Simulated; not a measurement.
# ZnCrF6, PBE: a self-consistent calculation at fixed positions

Program: an electronic-structure code (development build), plane waves with its own PAW datasets. The cell is a known structure type with other elements put in, then strained and with its atoms displaced. It was generated, and needn't be a real material.

## Input

Lengths are in Å, energies in eV and positions fractional. Keys for the starting density, mixing and convergence are left out.

```yaml
crystal:
  lattice:
    - [2.489642, 4.291946, -0.043816]
    - [-2.49401, 4.294468, -0.009584]
    - [-0.02979, -2.890279, 4.590975]
  atoms:
    - { symbol: Zn, position: [0.489448, 0.500038, 0.485776] }
    - { symbol: Cr, position: [0.003176, 0.988903, 0.999305] }
    - { symbol: F, position: [0.23166, 0.625278, 0.783611] }
    - { symbol: F, position: [0.924527, 0.217247, 0.777142] }
    - { symbol: F, position: [0.629329, 0.913007, 0.765992] }
    - { symbol: F, position: [0.789131, 0.353715, 0.229442] }
    - { symbol: F, position: [0.073516, 0.77654, 0.225071] }
    - { symbol: F, position: [0.368272, 0.0773, 0.218895] }
kpoints:
  mp_grid: { grid: [5, 5, 4], shift: [0.0, 0.0, 0.5] }
magnetization:
  spin_polarized: false
scf:
  occupations: { method: fermi_dirac }
  lower_state_search: "off"
hamiltonian:
  pseudopotentials: { kind: paw }
  xc: pbe
basis:
  ecutwfc: 420
```

## Result

- Free energy: -11548.2909 eV per cell, -1443.5364 eV per atom (its zero depends on the PAW datasets)
- Energy extrapolated to zero smearing: -11548.1174 eV per cell
- Valence electrons: 68
- k-points at the start of the run: 50
- Spin: not polarised

Electrons near each atom are the smooth valence density's integral over a sphere (radii in Å: Zn 1.40, Cr 1.40, F 0.96). The spheres may overlap, only waves up to 11 Å⁻¹ are summed, and the values aren't ionic charges.

| Atom | Electrons |
|---|---|
| Zn 1 | 10.96 |
| Cr 2 | 15.84 |
| F 3 | 6.72 |
| F 4 | 6.71 |
| F 5 | 6.73 |
| F 6 | 6.73 |
| F 7 | 6.74 |
| F 8 | 6.74 |

Long-wave Fourier components of the smooth valence density, as its integral over the cell times exp(-iG·r), in electrons:

| h k l | d, Å | Re | Im |
|---|---|---|---|
| 0 0 1 | 4.573 | 7.50 | -0.82 |
| 0 1 0 | 4.120 | 6.15 | 0.57 |
| 1 1 -1 | 4.112 | 5.54 | 0.86 |
| 1 0 0 | 4.089 | 6.07 | -0.97 |
| 1 0 -1 | 3.678 | 22.5 | -0.40 |
| 0 1 -1 | 3.641 | 22.7 | 0.22 |
| 1 1 0 | 3.619 | 22.4 | 0.84 |
| 1 1 -2 | 2.696 | 14.7 | -1.74 |
| 0 1 1 | 2.692 | 14.1 | 0.96 |
| 1 0 1 | 2.660 | 14.8 | -0.45 |
| 1 -1 0 | 2.492 | 2.34 | 0.96 |
| 1 2 -1 | 2.483 | 1.89 | 0.02 |
| 2 1 -1 | 2.481 | 1.77 | 0.52 |
| 1 0 -2 | 2.333 | -2.71 | -0.30 |

This state isn't known to be the ground state.
